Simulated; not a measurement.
# F6Nb2Cs2, revPBE: a self-consistent calculation at fixed positions

Program: an electronic-structure code (development build), plane waves with its own PAW datasets. The cell is a known structure type with other elements put in, at an estimated volume. It was generated, and needn't be a real material.

## Input

Lengths are in Å, energies in eV and positions fractional. Keys for the starting density, mixing and convergence are left out.

```yaml
crystal:
  lattice:
    - [-3.19194936, 3.19194936, 4.19100235]
    - [3.19194936, -3.19194936, 4.19100235]
    - [3.19194936, 3.19194936, -4.19100235]
  atoms:
    - { symbol: F, position: [0.73, 0.23, 0.96] }
    - { symbol: F, position: [0.23, 0.27, 0.5] }
    - { symbol: F, position: [0.27, 0.77, 0.04] }
    - { symbol: F, position: [0.77, 0.73, 0.5] }
    - { symbol: Nb, position: [0.5, 0.0, 0.5] }
    - { symbol: Nb, position: [0.0, 0.5, 0.5] }
    - { symbol: Cs, position: [0.25, 0.25, 0.0] }
    - { symbol: Cs, position: [0.75, 0.75, 0.0] }
    - { symbol: F, position: [0.75, 0.25, 0.5] }
    - { symbol: F, position: [0.25, 0.75, 0.5] }
kpoints:
  mp_grid: { grid: [4, 4, 4], shift: [0.5, 0.5, 0.5] }
magnetization:
  spin_polarized: false
scf:
  occupations: { method: fermi_dirac, width: 0.0613 }
  lower_state_search: "off"
hamiltonian:
  pseudopotentials: { kind: paw }
  xc: revpbe
basis:
  ecutwfc: 420
```

## Result

- Free energy: -25331.7136 eV per cell, -2533.1714 eV per atom (its zero depends on the PAW datasets)
- Energy extrapolated to zero smearing: -25331.6585 eV per cell
- Valence electrons: 86
- k-points at the start of the run: 11
- Spin: not polarised

Electrons near each atom are the smooth valence density's integral over a sphere (radii in Å: F 0.96, Nb 1.40, Cs 1.40). The spheres may overlap, only waves up to 11 Å⁻¹ are summed, and the values aren't ionic charges.

| Atom | Electrons |
|---|---|
| F 1 | 6.73 |
| F 2 | 6.73 |
| F 3 | 6.73 |
| F 4 | 6.73 |
| Nb 5 | 11.50 |
| Nb 6 | 11.50 |
| Cs 7 | 6.74 |
| Cs 8 | 6.74 |
| F 9 | 6.76 |
| F 10 | 6.76 |

Long-wave Fourier components of the smooth valence density, as its integral over the cell times exp(-iG·r), in electrons:

| h k l | d, Å | Re | Im |
|---|---|---|---|
| 0 0 1 | 4.514 | -21.2 | 0.00 |
| 1 -1 0 | 4.514 | -21.2 | 0.00 |
| 1 1 -1 | 4.191 | 20.7 | 0.00 |
| 1 -1 1 | 3.192 | 10.7 | 0.00 |
| 1 -1 -1 | 3.192 | 10.7 | 0.00 |
| 0 2 -1 | 3.071 | -9.60 | 0.00 |
| 1 1 0 | 3.071 | -9.60 | 0.00 |
| 1 1 -2 | 3.071 | -9.60 | 0.00 |
| 2 0 -1 | 3.071 | -9.60 | 0.00 |
| 0 1 1 | 2.703 | 5.02 | 0.00 |
| 0 1 -2 | 2.703 | -5.02 | 0.00 |
| 1 0 1 | 2.703 | -5.02 | 0.00 |
| 1 0 -2 | 2.703 | 5.02 | 0.00 |
| 1 -2 0 | 2.703 | -5.02 | 0.00 |

This state isn't known to be the ground state.
